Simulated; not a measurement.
# Ga4Ag4, a composed functional: a self-consistent calculation at fixed positions

Program: an electronic-structure code (development build), plane waves with its own PAW datasets. The cell is strained, with displaced atoms. It was generated, and needn't be a real material.

## Input

Lengths are in Å, energies in eV and positions fractional. Keys for the starting density, mixing and convergence are left out.

```yaml
crystal:
  lattice:
    - [3.175543, 0.086262, -3.197418]
    - [0.104626, 6.518099, -0.067899]
    - [3.084101, 0.018364, 3.105976]
  atoms:
    - { symbol: Ga, position: [0.045759, 0.266249, 0.459914] }
    - { symbol: Ga, position: [0.934256, 0.765917, 0.466359] }
    - { symbol: Ga, position: [0.432664, 0.227945, 0.082965] }
    - { symbol: Ga, position: [0.457892, 0.767843, 0.003946] }
    - { symbol: Ag, position: [0.034447, 0.005813, 0.039586] }
    - { symbol: Ag, position: [0.970969, 0.481432, 0.001593] }
    - { symbol: Ag, position: [0.554671, 0.977022, 0.520385] }
    - { symbol: Ag, position: [0.439245, 0.528398, 0.48757] }
kpoints:
  mp_grid: { grid: [4, 3, 4], shift: [0.5, 0.5, 0.0] }
magnetization:
  spin_polarized: false
scf:
  occupations: { method: fermi_dirac }
  lower_state_search: "off"
hamiltonian:
  pseudopotentials: { kind: paw }
  xc: { exchange: r2scan, correlation: pbesol }
basis:
  ecutwfc: 500
```

## Result

- Free energy: -45628.0160 eV per cell, -5703.5020 eV per atom (its zero depends on the PAW datasets)
- Energy extrapolated to zero smearing: -45627.9871 eV per cell
- Valence electrons: 128
- k-points at the start of the run: 24
- Spin: not polarised

Electrons near each atom are the smooth valence density's integral over a sphere (radii in Å: Ga 1.40, Ag 1.40). The spheres may overlap, only waves up to 11 Å⁻¹ are summed, and the values aren't ionic charges.

| Atom | Electrons |
|---|---|
| Ga 1 | 12.28 |
| Ga 2 | 12.41 |
| Ga 3 | 12.30 |
| Ga 4 | 12.22 |
| Ag 5 | 18.42 |
| Ag 6 | 18.21 |
| Ag 7 | 18.46 |
| Ag 8 | 18.29 |

Long-wave Fourier components of the smooth valence density, as its integral over the cell times exp(-iG·r), in electrons:

| h k l | d, Å | Re | Im |
|---|---|---|---|
| 0 1 0 | 6.514 | 3.11 | 2.94 |
| 1 0 0 | 4.504 | 1.39 | -7.08 |
| 0 0 1 | 4.377 | -1.15 | -13.7 |
| 1 1 0 | 3.772 | -10.6 | -3.28 |
| 0 1 1 | 3.647 | -3.33 | -6.62 |
| 1 -1 0 | 3.641 | 5.15 | 11.6 |
| 0 1 -1 | 3.619 | 7.23 | -4.33 |
| 0 2 0 | 3.257 | 14.7 | 4.62 |
| 1 0 -1 | 3.150 | 19.6 | -3.29 |
| 1 0 1 | 3.128 | 12.6 | -10.2 |
| 1 1 -1 | 2.859 | 0.58 | -12.5 |
| 1 1 1 | 2.856 | 5.22 | -15.5 |
| 1 -1 -1 | 2.813 | -2.84 | -7.53 |
| 1 -1 1 | 2.785 | -11.2 | -22.2 |

This state isn't known to be the ground state.
